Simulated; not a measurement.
# Cl8Tl2RhHg2, a composed functional: a self-consistent calculation at fixed positions

Program: an electronic-structure code (development build), plane waves with its own PAW datasets. The cell is a known structure type with other elements put in, then strained and with its atoms displaced. It was generated, and needn't be a real material.

## Input

Lengths are in Å, energies in eV and positions fractional. Keys for the starting density, mixing and convergence are left out.

```yaml
crystal:
  lattice:
    - [5.578444, 3.317964, 0.315211]
    - [5.638073, -3.418628, 0.174972]
    - [2.789028, -0.220419, -9.211326]
  atoms:
    - { symbol: Cl, position: [0.917782, 0.926033, 0.708511] }
    - { symbol: Cl, position: [0.088172, 0.086518, 0.301152] }
    - { symbol: Tl, position: [0.398023, 0.392542, 0.840597] }
    - { symbol: Tl, position: [0.6098, 0.603283, 0.163083] }
    - { symbol: Rh, position: [0.989522, 0.004594, 0.003671] }
    - { symbol: Cl, position: [0.349588, 0.357377, 0.483549] }
    - { symbol: Cl, position: [0.649976, 0.629315, 0.51065] }
    - { symbol: Hg, position: [0.13794, 0.141682, 0.599404] }
    - { symbol: Hg, position: [0.873033, 0.872073, 0.393807] }
    - { symbol: Cl, position: [0.898528, 0.364838, 0.873646] }
    - { symbol: Cl, position: [0.620272, 0.115536, 0.132168] }
    - { symbol: Cl, position: [0.102892, 0.615834, 0.130566] }
    - { symbol: Cl, position: [0.368621, 0.908293, 0.870428] }
kpoints:
  mp_grid: { grid: [3, 3, 2], shift: [0.0, 0.0, 0.0] }
magnetization:
  spin_polarized: false
scf:
  occupations: { method: fermi_dirac }
  lower_state_search: "off"
hamiltonian:
  pseudopotentials: { kind: paw }
  xc: { exchange: r2scan, correlation: pbesol }
basis:
  ecutwfc: 500
```

## Result

- Free energy: -65756.4736 eV per cell, -5058.1903 eV per atom (its zero depends on the PAW datasets)
- Energy extrapolated to zero smearing: -65756.3895 eV per cell
- Valence electrons: 139
- k-points at the start of the run: 10
- Spin: not polarised

Electrons near each atom are the smooth valence density's integral over a sphere (radii in Å: Cl 1.28, Tl 1.40, Rh 1.40, Hg 1.40). The spheres may overlap, only waves up to 11 Å⁻¹ are summed, and the values aren't ionic charges.

| Atom | Electrons |
|---|---|
| Cl 1 | 6.19 |
| Cl 2 | 6.22 |
| Tl 3 | 11.10 |
| Tl 4 | 11.10 |
| Rh 5 | 16.12 |
| Cl 6 | 6.21 |
| Cl 7 | 6.15 |
| Hg 8 | 18.44 |
| Hg 9 | 18.38 |
| Cl 10 | 6.30 |
| Cl 11 | 6.27 |
| Cl 12 | 6.25 |
| Cl 13 | 6.24 |

Long-wave Fourier components of the smooth valence density, as its integral over the cell times exp(-iG·r), in electrons:

| h k l | d, Å | Re | Im |
|---|---|---|---|
| 0 0 1 | 9.318 | -0.15 | -1.45 |
| 0 1 0 | 5.739 | 24.3 | -3.51 |
| 1 0 0 | 5.709 | 25.4 | 0.06 |
| 1 1 0 | 5.439 | 15.9 | 0.25 |
| 1 1 1 | 5.303 | 29.9 | 0.39 |
| 0 1 1 | 5.297 | 13.9 | 0.22 |
| 1 0 1 | 5.085 | 12.7 | 1.04 |
| 1 0 -1 | 4.676 | -26.6 | 2.76 |
| 0 0 2 | 4.659 | 14.4 | 0.87 |
| 0 1 -1 | 4.559 | -25.8 | 0.17 |
| 1 1 -1 | 4.261 | 6.79 | 1.91 |
| 1 1 2 | 4.071 | -18.1 | 0.88 |
| 0 1 2 | 3.954 | 3.93 | -0.25 |
| 1 0 2 | 3.788 | 5.66 | -0.14 |

This state isn't known to be the ground state.
